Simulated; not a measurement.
# La3Os2O10Sc, RPBE: a self-consistent calculation at fixed positions

Program: an electronic-structure code (development build), plane waves with its own PAW datasets. The cell is a crystal's, with a point defect. It was generated, and needn't be a real material.

## Input

Lengths are in Å, energies in eV and positions fractional. Keys for the starting density, mixing and convergence are left out.

```yaml
crystal:
  lattice:
    - [4.136514, 4.145099, -0.017031]
    - [4.127997, -4.136637, 0.025886]
    - [3.155702, 0.037051, -6.539377]
  atoms:
    - { symbol: La, position: [0.528841, 0.505901, 0.970405] }
    - { symbol: La, position: [0.269021, 0.768469, 0.463933] }
    - { symbol: La, position: [0.780634, 0.252649, 0.481124] }
    - { symbol: Os, position: [0.138999, 0.137466, 0.827978] }
    - { symbol: Os, position: [0.866684, 0.853584, 0.187236] }
    - { symbol: O, position: [0.861476, 0.849947, 0.909675] }
    - { symbol: O, position: [0.132707, 0.087934, 0.124891] }
    - { symbol: O, position: [0.395968, 0.893736, 0.79803] }
    - { symbol: O, position: [0.091439, 0.61391, 0.211491] }
    - { symbol: O, position: [0.59722, 0.108554, 0.223038] }
    - { symbol: O, position: [0.882204, 0.356796, 0.804402] }
    - { symbol: O, position: [0.387215, 0.401926, 0.705794] }
    - { symbol: O, position: [0.563847, 0.596892, 0.303029] }
    - { symbol: O, position: [0.14303, 0.189229, 0.531012] }
    - { symbol: O, position: [0.80885, 0.859624, 0.485208] }
    - { symbol: Sc, position: [0.54036, 0.987921, 0.015851] }
kpoints:
  mp_grid: { grid: [3, 3, 3], shift: [0.0, 0.0, 0.0] }
magnetization:
  spin_polarized: false
scf:
  occupations: { method: fermi_dirac }
  lower_state_search: "off"
hamiltonian:
  pseudopotentials: { kind: paw }
  xc: rpbe
total_charge: -1
basis:
  ecutwfc: 420
```

## Result

- Free energy: -49404.0717 eV per cell, -3087.7545 eV per atom (its zero depends on the PAW datasets)
- Energy extrapolated to zero smearing: -49403.9609 eV per cell
- Valence electrons: 137
- k-points at the start of the run: 14
- Spin: not polarised

Electrons near each atom are the smooth valence density's integral over a sphere (radii in Å: La 1.40, Os 1.40, O 0.95, Sc 1.40). The spheres may overlap, only waves up to 11 Å⁻¹ are summed, and the values aren't ionic charges.

| Atom | Electrons |
|---|---|
| La 1 | 8.28 |
| La 2 | 8.27 |
| La 3 | 8.28 |
| Os 4 | 15.33 |
| Os 5 | 15.54 |
| O 6 | 5.74 |
| O 7 | 5.76 |
| O 8 | 5.67 |
| O 9 | 5.69 |
| O 10 | 5.73 |
| O 11 | 5.68 |
| O 12 | 5.74 |
| O 13 | 5.73 |
| O 14 | 5.67 |
| O 15 | 5.67 |
| Sc 16 | 10.26 |

Long-wave Fourier components of the smooth valence density, as its integral over the cell times exp(-iG·r), in electrons:

| h k l | d, Å | Re | Im |
|---|---|---|---|
| 0 0 1 | 6.543 | 12.9 | -3.51 |
| 0 1 0 | 5.545 | 24.1 | 1.31 |
| 1 0 0 | 5.530 | 4.82 | 3.35 |
| 1 0 1 | 5.138 | 12.7 | 1.64 |
| 0 1 1 | 5.098 | 33.2 | -0.35 |
| 1 -1 0 | 4.141 | 19.0 | 4.50 |
| 1 1 1 | 4.086 | 13.2 | 0.24 |
| 1 1 0 | 3.724 | -0.07 | -1.99 |
| 0 1 -1 | 3.693 | -9.06 | 4.92 |
| 1 0 -1 | 3.670 | -18.9 | 2.74 |
| 1 -1 1 | 3.515 | 4.61 | -1.04 |
| 1 -1 -1 | 3.483 | 9.11 | -7.38 |
| 1 0 2 | 3.337 | -5.65 | 2.76 |
| 0 1 2 | 3.312 | 6.73 | -2.43 |

This state isn't known to be the ground state.
